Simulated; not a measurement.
# Ni4Sc2, r2SCAN +U: a self-consistent calculation at fixed positions

Program: an electronic-structure code (development build), plane waves with its own PAW datasets. The cell matches entry 1523497 of the Crystallography Open Database, at 1.049 times its volume per atom.

## Input

Lengths are in Å, energies in eV and positions fractional. Keys for the starting density, mixing and convergence are left out.

```yaml
crystal:
  lattice:
    - [0.0, 3.51909252, 3.51909252]
    - [3.51909252, 0.0, 3.51909252]
    - [3.51909252, 3.51909252, 0.0]
  atoms:
    - { symbol: Ni, position: [0.625, 0.625, 0.625] }
    - { symbol: Ni, position: [0.125, 0.625, 0.625] }
    - { symbol: Ni, position: [0.625, 0.625, 0.125] }
    - { symbol: Ni, position: [0.625, 0.125, 0.625] }
    - { symbol: Sc, position: [0.0, 0.0, 0.0] }
    - { symbol: Sc, position: [0.25, 0.25, 0.25] }
kpoints:
  mp_grid: { grid: [5, 5, 5], shift: [0.0, 0.0, 0.0] }
magnetization:
  spin_polarized: true
scf:
  occupations: { method: fermi_dirac }
hamiltonian:
  pseudopotentials: { kind: paw }
  xc: r2scan
  hubbard:
    projectors: all-electron-ortho-atomic
    sites: [{ species: Ni, l: d, u: 2.59, j: 0.82 }]
basis:
  ecutwfc: 500
```

## Result

- Free energy: -27661.7085 eV per cell, -4610.2848 eV per atom (its zero depends on the PAW datasets)
- Energy extrapolated to zero smearing: -27661.6448 eV per cell
- Valence electrons: 94
- k-points at the start of the run: 10
- Spin: collinear
- Total spin moment of the cell: about 0.1 μB

Electrons near each atom are the smooth valence density's integral over a sphere (radii in Å: Ni 1.38, Sc 1.40). The spheres may overlap, only waves up to 11 Å⁻¹ are summed, and the values aren't ionic charges. The spin moments are the program's own, from other spheres that don't overlap.

| Atom | Electrons | Spin moment, μB |
|---|---|---|
| Ni 1 | 17.83 | 0.20 |
| Ni 2 | 17.83 | 0.20 |
| Ni 3 | 17.83 | 0.20 |
| Ni 4 | 17.83 | 0.20 |
| Sc 5 | 9.38 | -0.17 |
| Sc 6 | 9.38 | -0.17 |

Long-wave Fourier components of the smooth valence density, as its integral over the cell times exp(-iG·r), in electrons:

| h k l | d, Å | Re | Im |
|---|---|---|---|
| 0 0 1 | 4.064 | -13.9 | 13.9 |
| 0 1 0 | 4.064 | -13.9 | 13.9 |
| 1 0 0 | 4.064 | -13.9 | 13.9 |
| 1 1 1 | 4.064 | -13.9 | -13.9 |
| 0 1 -1 | 2.488 | 10.4 | 0.00 |
| 1 0 -1 | 2.488 | 10.4 | 0.00 |
| 1 1 2 | 2.488 | 10.4 | 0.00 |
| 1 2 1 | 2.488 | 10.4 | 0.00 |
| 1 -1 0 | 2.488 | 10.4 | 0.00 |
| 2 1 1 | 2.488 | 10.4 | 0.00 |
| 0 1 2 | 2.122 | 20.0 | 20.0 |
| 0 2 1 | 2.122 | 20.0 | 20.0 |
| 1 0 2 | 2.122 | 20.0 | 20.0 |
| 1 1 -1 | 2.122 | 20.0 | -20.0 |

This state isn't known to be the ground state.
